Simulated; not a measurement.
# Mo6Si2, PBE: a self-consistent calculation at fixed positions

Program: an electronic-structure code (development build), plane waves with its own PAW datasets. The cell is strained, with displaced atoms. It was generated, and needn't be a real material.

## Input

Lengths are in Å, energies in eV and positions fractional. Keys for the starting density, mixing and convergence are left out.

```yaml
crystal:
  lattice:
    - [4.853319, -0.014353, 0.029557]
    - [-0.014353, 4.963219, -0.011737]
    - [0.029557, -0.011737, 4.94825]
  atoms:
    - { symbol: Mo, position: [0.25916, 0.010208, 0.522193] }
    - { symbol: Mo, position: [0.52097, 0.719331, 0.997915] }
    - { symbol: Mo, position: [0.736103, 0.978032, 0.508569] }
    - { symbol: Mo, position: [0.490988, 0.228715, 0.014075] }
    - { symbol: Mo, position: [0.977845, 0.522194, 0.749147] }
    - { symbol: Mo, position: [0.996122, 0.47271, 0.26035] }
    - { symbol: Si, position: [0.997106, 0.021097, 0.995172] }
    - { symbol: Si, position: [0.49085, 0.515992, 0.491711] }
kpoints:
  mp_grid: { grid: [4, 4, 4], shift: [0.0, 0.5, 0.5] }
magnetization:
  spin_polarized: false
scf:
  occupations: { method: fermi_dirac }
  lower_state_search: "off"
hamiltonian:
  pseudopotentials: { kind: paw }
  xc: pbe
basis:
  ecutwfc: 420
```

## Result

- Free energy: -31009.4905 eV per cell, -3876.1863 eV per atom (its zero depends on the PAW datasets)
- Energy extrapolated to zero smearing: -31009.4222 eV per cell
- Valence electrons: 92
- k-points at the start of the run: 32
- Spin: not polarised

Electrons near each atom are the smooth valence density's integral over a sphere (radii in Å: Mo 1.40, Si 1.40). The spheres may overlap, only waves up to 11 Å⁻¹ are summed, and the values aren't ionic charges.

| Atom | Electrons |
|---|---|
| Mo 1 | 13.02 |
| Mo 2 | 12.98 |
| Mo 3 | 13.05 |
| Mo 4 | 12.97 |
| Mo 5 | 12.97 |
| Mo 6 | 12.96 |
| Si 7 | 3.72 |
| Si 8 | 3.78 |

Long-wave Fourier components of the smooth valence density, as its integral over the cell times exp(-iG·r), in electrons:

| h k l | d, Å | Re | Im |
|---|---|---|---|
| 0 1 0 | 4.963 | -0.52 | 0.27 |
| 0 0 1 | 4.948 | -0.70 | 1.28 |
| 1 0 0 | 4.853 | -1.60 | 2.50 |
| 0 1 -1 | 3.512 | -10.8 | -2.70 |
| 0 1 1 | 3.496 | -18.1 | 0.67 |
| 1 0 1 | 3.486 | -14.2 | 1.35 |
| 1 -1 0 | 3.480 | -11.6 | -1.11 |
| 1 1 0 | 3.460 | -18.7 | -2.31 |
| 1 0 -1 | 3.444 | -13.5 | 0.09 |
| 1 -1 1 | 2.863 | 4.94 | -0.18 |
| 1 1 1 | 2.842 | 2.07 | -0.32 |
| 1 -1 -1 | 2.831 | -1.08 | -0.74 |
| 1 1 -1 | 2.828 | 2.18 | 0.21 |
| 0 2 0 | 2.482 | 13.1 | -2.95 |

This state isn't known to be the ground state.
